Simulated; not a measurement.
# Pr2Ir4, a composed functional: a self-consistent calculation at fixed positions

Program: an electronic-structure code (development build), plane waves with its own PAW datasets. The cell is disordered. It was generated, and needn't be a real material.

## Input

Lengths are in Å, energies in eV and positions fractional. Keys for the starting density, mixing and convergence are left out.

```yaml
crystal:
  lattice:
    - [4.752577, 1.298372, 0.160032]
    - [0.038099, 4.8067, -0.523256]
    - [0.93124, 0.437281, 5.574298]
  atoms:
    - { symbol: Pr, position: [0.842637, 0.546945, 0.961621] }
    - { symbol: Pr, position: [0.485076, 0.142201, 0.833481] }
    - { symbol: Ir, position: [0.506137, 0.98883, 0.335395] }
    - { symbol: Ir, position: [0.317606, 0.686982, 0.651344] }
    - { symbol: Ir, position: [0.172083, 0.47495, 0.315853] }
    - { symbol: Ir, position: [0.019236, 0.004394, 0.164878] }
kpoints:
  mp_grid: { grid: [4, 4, 3], shift: [0.0, 0.0, 0.0] }
magnetization:
  spin_polarized: false
scf:
  occupations: { method: tetrahedron }
  lower_state_search: "off"
hamiltonian:
  pseudopotentials: { kind: paw }
  xc:
    exchange: { pbe: { weight: 1.0, kappa: 1.028, mu: 0.2113 } }
    correlation: pbesol
basis:
  ecutwfc: 420
```

## Result

- Free energy: -61654.6571 eV per cell, -10275.7762 eV per atom (its zero depends on the PAW datasets)
- Valence electrons: 94
- k-points at the start of the run: 26
- Spin: not polarised

Electrons near each atom are the smooth valence density's integral over a sphere (radii in Å: Pr 1.40, Ir 1.40). The spheres may overlap, only waves up to 11 Å⁻¹ are summed, and the values aren't ionic charges.

| Atom | Electrons |
|---|---|
| Pr 1 | 10.71 |
| Pr 2 | 10.73 |
| Ir 3 | 16.13 |
| Ir 4 | 16.09 |
| Ir 5 | 16.05 |
| Ir 6 | 16.01 |

Long-wave Fourier components of the smooth valence density, as the integral over the cell of the density times exp(-iG·r), in electrons:

| h k l | d, Å | Re | Im |
|---|---|---|---|
| 0 0 1 | 5.519 | 0.36 | -15.4 |
| 0 1 0 | 4.642 | 5.42 | 6.57 |
| 1 0 0 | 4.628 | -3.23 | -18.7 |
| 1 0 1 | 4.023 | 11.1 | 0.67 |
| 1 1 0 | 3.858 | -6.33 | 7.78 |
| 0 1 -1 | 3.721 | 8.82 | 4.09 |
| 0 1 1 | 3.405 | -2.77 | -16.9 |
| 1 1 1 | 3.347 | 3.84 | 4.43 |
| 1 0 -1 | 3.207 | 13.6 | 25.6 |
| 1 1 -1 | 3.005 | -2.78 | -14.3 |
| 1 -1 0 | 2.899 | -14.0 | 6.71 |
| 1 -1 1 | 2.805 | 19.0 | -20.2 |
| 0 0 2 | 2.760 | -15.8 | 4.52 |
| 1 0 2 | 2.649 | -1.44 | 0.26 |

This state isn't known to be the ground state. Spin polarisation was switched off, and a magnetic state may lie much lower.
